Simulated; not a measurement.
# RbF, r2SCAN: a self-consistent calculation at fixed positions

Program: an electronic-structure code (development build), plane waves with its own PAW datasets. The cell matches entry 9008708 of the Crystallography Open Database, at 1.042 times its volume per atom.

## Input

Lengths are in Å, energies in eV and positions fractional. Keys for the starting density, mixing and convergence are left out.

```yaml
crystal:
  lattice:
    - [0.0, 2.85919, 2.85919]
    - [2.85919, 0.0, 2.85919]
    - [2.85919, 2.85919, 0.0]
  atoms:
    - { symbol: Rb, position: [0.0, 0.0, 0.0] }
    - { symbol: F, position: [0.5, 0.5, 0.5] }
kpoints:
  mp_grid: { grid: [5, 5, 5], shift: [0.0, 0.0, 0.0] }
magnetization:
  spin_polarized: false
scf:
  occupations: { method: fermi_dirac }
  lower_state_search: "off"
hamiltonian:
  pseudopotentials: { kind: paw }
  xc: r2scan
basis:
  ecutwfc: 500
```

## Result

- Free energy: -4090.5854 eV per cell, -2045.2927 eV per atom (its zero depends on the PAW datasets)
- Energy extrapolated to zero smearing: -4090.5854 eV per cell
- Valence electrons: 16
- k-points at the start of the run: 10
- Spin: not polarised

Electrons near each atom are the smooth valence density's integral over a sphere (radii in Å: Rb 1.40, F 0.96). The spheres may overlap, only waves up to 11 Å⁻¹ are summed, and the values aren't ionic charges.

| Atom | Electrons |
|---|---|
| Rb 1 | 7.47 |
| F 2 | 6.70 |

Long-wave Fourier components of the smooth valence density, as its integral over the cell times exp(-iG·r), in electrons:

| h k l | d, Å | Re | Im |
|---|---|---|---|
| 0 0 1 | 3.301 | -1.20 | 0.00 |
| 0 1 0 | 3.301 | -1.20 | 0.00 |
| 1 0 0 | 3.301 | -1.20 | 0.00 |
| 1 1 1 | 3.301 | -1.20 | 0.00 |
| 0 1 1 | 2.859 | 9.41 | 0.00 |
| 1 0 1 | 2.859 | 9.41 | 0.00 |
| 1 1 0 | 2.859 | 9.41 | 0.00 |
| 0 1 -1 | 2.022 | 5.92 | 0.00 |
| 1 0 -1 | 2.022 | 5.92 | 0.00 |
| 1 1 2 | 2.022 | 5.92 | 0.00 |
| 1 -1 0 | 2.022 | 5.92 | 0.00 |
| 1 2 1 | 2.022 | 5.92 | 0.00 |
| 2 1 1 | 2.022 | 5.92 | 0.00 |
| 0 1 2 | 1.724 | -2.23 | 0.00 |

This state isn't known to be the ground state.
